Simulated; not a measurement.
# Sr2O6NH3W, a composed functional: a self-consistent calculation at fixed positions

Program: an electronic-structure code (development build), plane waves with its own PAW datasets. The cell is a crystal's, with a point defect. It was generated, and needn't be a real material.

## Input

Lengths are in Å, energies in eV and positions fractional. Keys for the starting density, mixing and convergence are left out.

```yaml
crystal:
  lattice:
    - [3.446682, 6.177153, -0.005895]
    - [-3.289241, 6.086255, 0.095233]
    - [-0.054494, 0.027794, 3.923213]
  atoms:
    - { symbol: Sr, position: [0.67016, 0.667582, 0.00532] }
    - { symbol: Sr, position: [0.333643, 0.329896, 0.99944] }
    - { symbol: O, position: [0.997573, 0.193043, 0.998506] }
    - { symbol: O, position: [0.188511, 0.811298, 0.993557] }
    - { symbol: O, position: [0.808939, 0.008892, 0.003133] }
    - { symbol: "N", position: [0.004865, 0.000194, 0.000323] }
    - { symbol: O, position: [0.455893, 0.995621, 0.506457] }
    - { symbol: O, position: [0.002808, 0.540426, 0.496087] }
    - { symbol: O, position: [0.542183, 0.458169, 0.504978] }
    - { symbol: H, position: [0.309366, 0.997681, 0.493553] }
    - { symbol: H, position: [0.001537, 0.702061, 0.497299] }
    - { symbol: H, position: [0.691479, 0.305054, 0.506269] }
    - { symbol: W, position: [0.085945, 0.991756, 0.482751] }
kpoints:
  mp_grid: { grid: [3, 3, 5], shift: [0.5, 0.0, 0.5] }
magnetization:
  spin_polarized: false
scf:
  occupations: { method: fermi_dirac }
  lower_state_search: "off"
hamiltonian:
  pseudopotentials: { kind: paw }
  xc: { exchange: rpw86, correlation: pbe }
basis:
  ecutwfc: 420
```

## Result

- Free energy: -21491.1937 eV per cell, -1653.1687 eV per atom (its zero depends on the PAW datasets)
- Energy extrapolated to zero smearing: -21491.0920 eV per cell
- Valence electrons: 78
- k-points at the start of the run: 23
- Spin: not polarised

Electrons near each atom are the smooth valence density's integral over a sphere (radii in Å: Sr 1.40, O 0.95, N 1.02, H 0.66, W 1.40). The spheres may overlap, only waves up to 11 Å⁻¹ are summed, and the values aren't ionic charges.

| Atom | Electrons |
|---|---|
| Sr 1 | 7.94 |
| Sr 2 | 7.93 |
| O 3 | 5.95 |
| O 4 | 6.07 |
| O 5 | 5.81 |
| N 6 | 6.72 |
| O 7 | 5.71 |
| O 8 | 5.66 |
| O 9 | 5.72 |
| H 10 | 1.10 |
| H 11 | 0.79 |
| H 12 | 0.96 |
| W 13 | 12.83 |

Long-wave Fourier components of the smooth valence density, as its integral over the cell times exp(-iG·r), in electrons:

| h k l | d, Å | Re | Im |
|---|---|---|---|
| 1 1 0 | 6.130 | 11.5 | -5.74 |
| 1 0 0 | 5.968 | 11.2 | -5.93 |
| 0 1 0 | 5.836 | 12.8 | 0.29 |
| 0 0 1 | 3.922 | 3.53 | -0.86 |
| 2 1 0 | 3.535 | 12.6 | -5.99 |
| 1 2 0 | 3.453 | 16.1 | -4.98 |
| 1 -1 0 | 3.366 | 14.3 | -5.56 |
| 1 1 1 | 3.326 | 2.78 | 3.41 |
| 1 0 -1 | 3.306 | 3.67 | 5.61 |
| 0 1 1 | 3.305 | 2.59 | -1.63 |
| 1 1 -1 | 3.281 | 3.59 | 4.30 |
| 1 0 1 | 3.250 | 3.57 | 3.33 |
| 0 1 -1 | 3.207 | 2.35 | -0.19 |
| 2 2 0 | 3.065 | 13.0 | -5.62 |

This state isn't known to be the ground state.
